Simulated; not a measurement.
# PdCl4Ti2, r2SCAN with spin-orbit coupling: a self-consistent calculation at fixed positions

Program: an electronic-structure code (development build), plane waves with its own PAW datasets. The cell is a known structure type with other elements put in, at an estimated volume. It was generated, and needn't be a real material.

## Input

Lengths are in Å, energies in eV and positions fractional. Keys for the starting density, mixing and convergence are left out.

```yaml
crystal:
  lattice:
    - [6.819787, 0.0, 0.0]
    - [0.0, 6.819787, 0.0]
    - [0.0, 0.0, 4.076829]
  atoms:
    - { symbol: Pd, position: [0.0, 0.0, 0.0], spin: 1, spin_axis: [-0.589, -0.07985, 0.80418] }
    - { symbol: Cl, position: [0.2278, 0.2278, 0.0] }
    - { symbol: Cl, position: [0.7722, 0.2278, 0.0] }
    - { symbol: Cl, position: [0.7722, 0.7722, 0.0] }
    - { symbol: Cl, position: [0.2278, 0.7722, 0.0] }
    - { symbol: Ti, position: [0.0, 0.5, 0.5], spin: 1, spin_axis: [-0.589, -0.07985, 0.80418] }
    - { symbol: Ti, position: [0.5, 0.0, 0.5], spin: 1, spin_axis: [-0.589, -0.07985, 0.80418] }
kpoints:
  mp_grid: { grid: [3, 3, 5], shift: [0.5, 0.5, 0.0] }
magnetization:
  noncollinear: true
  spin_orbit: true
scf:
  occupations: { method: fermi_dirac, width: 0.0578 }
hamiltonian:
  pseudopotentials: { kind: paw_fr }
  xc: r2scan
basis:
  ecutwfc: 500
```

## Result

- Free energy: -16320.8181 eV per cell, -2331.5454 eV per atom (its zero depends on the PAW datasets)
- Energy extrapolated to zero smearing: -16320.7898 eV per cell
- Valence electrons: 70
- k-points at the start of the run: 23
- Spin: spinor wavefunctions
- Total spin moment of the cell: about (-3.5, -0.5, 4.8) μB

Electrons near each atom are the smooth valence density's integral over a sphere (radii in Å: Pd 1.40, Cl 1.28, Ti 1.40). The spheres may overlap, only waves up to 11 Å⁻¹ are summed, and the values aren't ionic charges. The spin moments are the program's own, under a smooth weight round each atom that overlaps its neighbours', so an atom can show some of a neighbour's spin and they needn't add up to the total.

| Atom | Electrons | Spin moment (x, y, z), μB |
|---|---|---|
| Pd 1 | 17.90 | -0.25, -0.03, 0.34 |
| Cl 2 | 6.34 | -0.04, -0.01, 0.06 |
| Cl 3 | 6.34 | -0.04, -0.01, 0.06 |
| Cl 4 | 6.34 | -0.04, -0.01, 0.06 |
| Cl 5 | 6.34 | -0.04, -0.01, 0.06 |
| Ti 6 | 10.40 | -1.10, -0.15, 1.51 |
| Ti 7 | 10.40 | -1.10, -0.15, 1.51 |

Long-wave Fourier components of the smooth valence density, as its integral over the cell times exp(-iG·r), in electrons:

| h k l | d, Å | Re | Im |
|---|---|---|---|
| 0 1 0 | 6.820 | 19.8 | 0.00 |
| 1 0 0 | 6.820 | 19.8 | 0.00 |
| 1 1 0 | 4.822 | -3.44 | 0.00 |
| 1 -1 0 | 4.822 | -3.42 | 0.00 |
| 0 0 1 | 4.077 | 15.8 | 0.00 |
| 0 1 1 | 3.499 | 15.2 | 0.00 |
| 0 1 -1 | 3.499 | 15.2 | 0.00 |
| 1 0 1 | 3.499 | 15.2 | 0.00 |
| 1 0 -1 | 3.499 | 15.2 | 0.00 |
| 0 2 0 | 3.410 | 13.0 | 0.00 |
| 2 0 0 | 3.410 | 13.0 | 0.00 |
| 1 1 1 | 3.113 | 27.3 | 0.00 |
| 1 1 -1 | 3.113 | 27.3 | 0.00 |
| 1 -1 1 | 3.113 | 27.3 | 0.00 |

This state isn't known to be the ground state.
